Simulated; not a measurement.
# K4Zr2, a composed functional: a self-consistent calculation at fixed positions

Program: an electronic-structure code (development build), plane waves with its own PAW datasets. The cell is a known structure type with other elements put in, at an estimated volume, with no exact symmetry. It was generated, and needn't be a real material.

## Input

Lengths are in Å, energies in eV and positions fractional. Keys for the starting density, mixing and convergence are left out.

```yaml
crystal:
  lattice:
    - [3.3577046, 5.83047381, -0.07398118]
    - [3.37784117, -5.8421109, 0.11268651]
    - [-0.040816, 0.11376526, -7.05040282]
  atoms:
    - { symbol: K, position: [0.646933, 0.345749, 0.761225] }
    - { symbol: K, position: [0.347662, 0.662428, 0.249404] }
    - { symbol: Zr, position: [0.355843, 0.693413, 0.76238] }
    - { symbol: Zr, position: [0.672118, 0.3558, 0.243102] }
    - { symbol: K, position: [0.002633, 0.002074, 0.982257] }
    - { symbol: K, position: [0.989263, 0.017672, 0.489121] }
kpoints:
  mp_grid: { grid: [3, 3, 3], shift: [0.5, 0.5, 0.5] }
magnetization:
  spin_polarized: false
scf:
  occupations: { method: fermi_dirac }
  lower_state_search: "off"
hamiltonian:
  pseudopotentials: { kind: paw }
  xc: { exchange: pbe, correlation: pbe }
basis:
  ecutwfc: 420
```

## Result

- Free energy: -14510.3059 eV per cell, -2418.3843 eV per atom (its zero depends on the PAW datasets)
- Energy extrapolated to zero smearing: -14510.0547 eV per cell
- Valence electrons: 60
- k-points at the start of the run: 14
- Spin: not polarised

Electrons near each atom are the smooth valence density's integral over a sphere (radii in Å: K 1.40, Zr 1.40). The spheres may overlap, only waves up to 11 Å⁻¹ are summed, and the values aren't ionic charges.

| Atom | Electrons |
|---|---|
| K 1 | 7.87 |
| K 2 | 7.86 |
| Zr 3 | 9.75 |
| Zr 4 | 9.75 |
| K 5 | 7.83 |
| K 6 | 7.83 |

Long-wave Fourier components of the smooth valence density, as its integral over the cell times exp(-iG·r), in electrons:

| h k l | d, Å | Re | Im |
|---|---|---|---|
| 0 0 1 | 7.047 | 1.82 | 0.29 |
| 0 1 0 | 5.841 | -2.68 | 0.76 |
| 1 -1 0 | 5.834 | 0.41 | 0.46 |
| 1 0 0 | 5.825 | -4.51 | 1.16 |
| 1 -1 1 | 4.566 | -2.88 | -1.54 |
| 0 1 -1 | 4.556 | 2.60 | -1.65 |
| 1 0 1 | 4.503 | 2.33 | -1.49 |
| 1 0 -1 | 4.476 | -4.05 | 0.70 |
| 0 1 1 | 4.441 | -3.90 | 2.81 |
| 1 -1 -1 | 4.425 | 1.63 | -1.23 |
| 0 0 2 | 3.524 | -13.4 | 3.23 |
| 1 -2 0 | 3.373 | 34.3 | 5.23 |
| 1 1 0 | 3.368 | 34.7 | -3.65 |
| 2 -1 0 | 3.364 | 34.4 | 1.59 |

This state isn't known to be the ground state.
